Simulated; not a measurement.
# Se6Rh2, r2SCAN: a self-consistent calculation at fixed positions

Program: an electronic-structure code (development build), plane waves with its own PAW datasets. The cell is a known structure type with other elements put in, at an estimated volume. It was generated, and needn't be a real material.

## Input

Lengths are in Å, energies in eV and positions fractional. Keys for the starting density, mixing and convergence are left out.

```yaml
crystal:
  lattice:
    - [2.841149, -2.032567, -5.138506]
    - [0.0, 3.493334, -5.138506]
    - [3.953236, 2.032567, 5.138506]
  atoms:
    - { symbol: Se, position: [0.917, 0.583, 0.75] }
    - { symbol: Se, position: [0.25, 0.917, 0.75] }
    - { symbol: Se, position: [0.583, 0.25, 0.75] }
    - { symbol: Se, position: [0.083, 0.417, 0.25] }
    - { symbol: Se, position: [0.75, 0.083, 0.25] }
    - { symbol: Se, position: [0.417, 0.75, 0.25] }
    - { symbol: Rh, position: [0.0, 0.0, 0.0] }
    - { symbol: Rh, position: [0.5, 0.5, 0.5] }
kpoints:
  mp_grid: { grid: [4, 4, 3], shift: [0.0, 0.0, 0.0] }
magnetization:
  spin_polarized: false
scf:
  occupations: { method: cold, width: 0.0874 }
  lower_state_search: "off"
hamiltonian:
  pseudopotentials: { kind: paw }
  xc: r2scan
basis:
  ecutwfc: 500
```

## Result

- Free energy: -45699.1794 eV per cell, -5712.3974 eV per atom (its zero depends on the PAW datasets)
- Energy extrapolated to zero smearing: -45699.1826 eV per cell
- Valence electrons: 130
- k-points at the start of the run: 17
- Spin: not polarised

Electrons near each atom are the smooth valence density's integral over a sphere (radii in Å: Se 1.40, Rh 1.40). The spheres may overlap, only waves up to 11 Å⁻¹ are summed, and the values aren't ionic charges.

| Atom | Electrons |
|---|---|
| Se 1 | 14.77 |
| Se 2 | 14.77 |
| Se 3 | 14.77 |
| Se 4 | 14.77 |
| Se 5 | 14.77 |
| Se 6 | 14.77 |
| Rh 7 | 16.29 |
| Rh 8 | 16.29 |

Long-wave Fourier components of the smooth valence density, as its integral over the cell times exp(-iG·r), in electrons:

| h k l | d, Å | Re | Im |
|---|---|---|---|
| 1 0 -1 | 4.570 | 27.1 | 0.00 |
| 0 1 -1 | 4.570 | 27.1 | 0.00 |
| 1 1 0 | 4.570 | 27.1 | 0.00 |
| 1 1 -2 | 3.372 | 23.4 | 0.00 |
| 0 1 1 | 3.372 | 23.4 | 0.00 |
| 1 0 1 | 3.372 | 23.4 | 0.00 |
| 1 2 -1 | 3.107 | -11.2 | 0.00 |
| 1 -1 0 | 3.107 | -11.2 | 0.00 |
| 2 1 -1 | 3.107 | -11.2 | 0.00 |
| 0 0 2 | 2.885 | -42.7 | 0.00 |
| 1 -1 -1 | 2.736 | -52.7 | 0.00 |
| 2 1 -2 | 2.736 | 52.7 | 0.00 |
| 1 2 -2 | 2.736 | -52.7 | 0.00 |
| 2 1 0 | 2.736 | -52.7 | 0.00 |

This state isn't known to be the ground state.
